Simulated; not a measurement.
# H6S4Li2, PBE: a self-consistent calculation at fixed positions

Program: an electronic-structure code (development build), plane waves with its own PAW datasets. The cell is a known structure type with other elements put in, then strained and with its atoms displaced. It was generated, and needn't be a real material.

## Input

Lengths are in Å, energies in eV and positions fractional. Keys for the starting density, mixing and convergence are left out.

```yaml
crystal:
  lattice:
    - [4.249692, 4.610536, 0.047414]
    - [4.301893, -4.657112, -0.057521]
    - [1.288257, -0.045003, -3.342669]
  atoms:
    - { symbol: H, position: [0.231175, 0.988385, 0.99161] }
    - { symbol: H, position: [0.012777, 0.769793, 0.985479] }
    - { symbol: H, position: [0.775194, 0.005729, 0.997837] }
    - { symbol: H, position: [0.990609, 0.220911, 0.009756] }
    - { symbol: S, position: [0.208309, 0.788559, 0.999331] }
    - { symbol: S, position: [0.792781, 0.204674, 0.99987] }
    - { symbol: Li, position: [0.34571, 0.646064, 0.491345] }
    - { symbol: Li, position: [0.647043, 0.343038, 0.509418] }
    - { symbol: H, position: [0.238111, 0.23278, 0.377689] }
    - { symbol: H, position: [0.762004, 0.76538, 0.638172] }
    - { symbol: S, position: [0.287244, 0.281712, 0.615856] }
    - { symbol: S, position: [0.715325, 0.714177, 0.396947] }
kpoints:
  mp_grid: { grid: [3, 3, 5], shift: [0.0, 0.0, 0.0] }
magnetization:
  spin_polarized: false
scf:
  occupations: { method: methfessel_paxton, width: 0.0268 }
  lower_state_search: "off"
hamiltonian:
  pseudopotentials: { kind: paw }
  xc: pbe
basis:
  ecutwfc: 420
```

## Result

- Free energy: -4111.0217 eV per cell, -342.5851 eV per atom (its zero depends on the PAW datasets)
- Energy extrapolated to zero smearing: -4111.0217 eV per cell
- Valence electrons: 36
- k-points at the start of the run: 23
- Spin: not polarised

Electrons near each atom are the smooth valence density's integral over a sphere (radii in Å: H 0.66, S 1.32, Li 1.40). The spheres may overlap, only waves up to 11 Å⁻¹ are summed, and the values aren't ionic charges.

| Atom | Electrons |
|---|---|
| H 1 | 0.86 |
| H 2 | 0.88 |
| H 3 | 0.86 |
| H 4 | 0.87 |
| S 5 | 6.02 |
| S 6 | 6.01 |
| Li 7 | 3.56 |
| Li 8 | 3.55 |
| H 9 | 1.09 |
| H 10 | 1.08 |
| S 11 | 5.95 |
| S 12 | 5.92 |

Long-wave Fourier components of the smooth valence density, as its integral over the cell times exp(-iG·r), in electrons:

| h k l | d, Å | Re | Im |
|---|---|---|---|
| 0 1 0 | 6.051 | -0.41 | -0.03 |
| 1 0 0 | 6.038 | -0.62 | -0.07 |
| 1 -1 0 | 4.633 | 1.63 | 0.00 |
| 1 1 0 | 3.988 | 4.14 | 0.35 |
| 0 1 1 | 3.364 | 9.69 | 0.09 |
| 0 0 1 | 3.341 | -1.40 | 0.34 |
| 1 0 1 | 3.307 | 9.36 | -0.15 |
| 1 1 1 | 3.189 | 6.00 | -0.20 |
| 0 2 0 | 3.026 | -12.2 | -0.45 |
| 2 0 0 | 3.019 | -12.1 | 0.09 |
| 1 -2 0 | 2.882 | -2.05 | 0.12 |
| 2 -1 0 | 2.878 | -2.38 | 0.24 |
| 1 -1 -1 | 2.739 | -7.14 | -0.01 |
| 1 -1 1 | 2.681 | -6.16 | 0.31 |

This state isn't known to be the ground state.
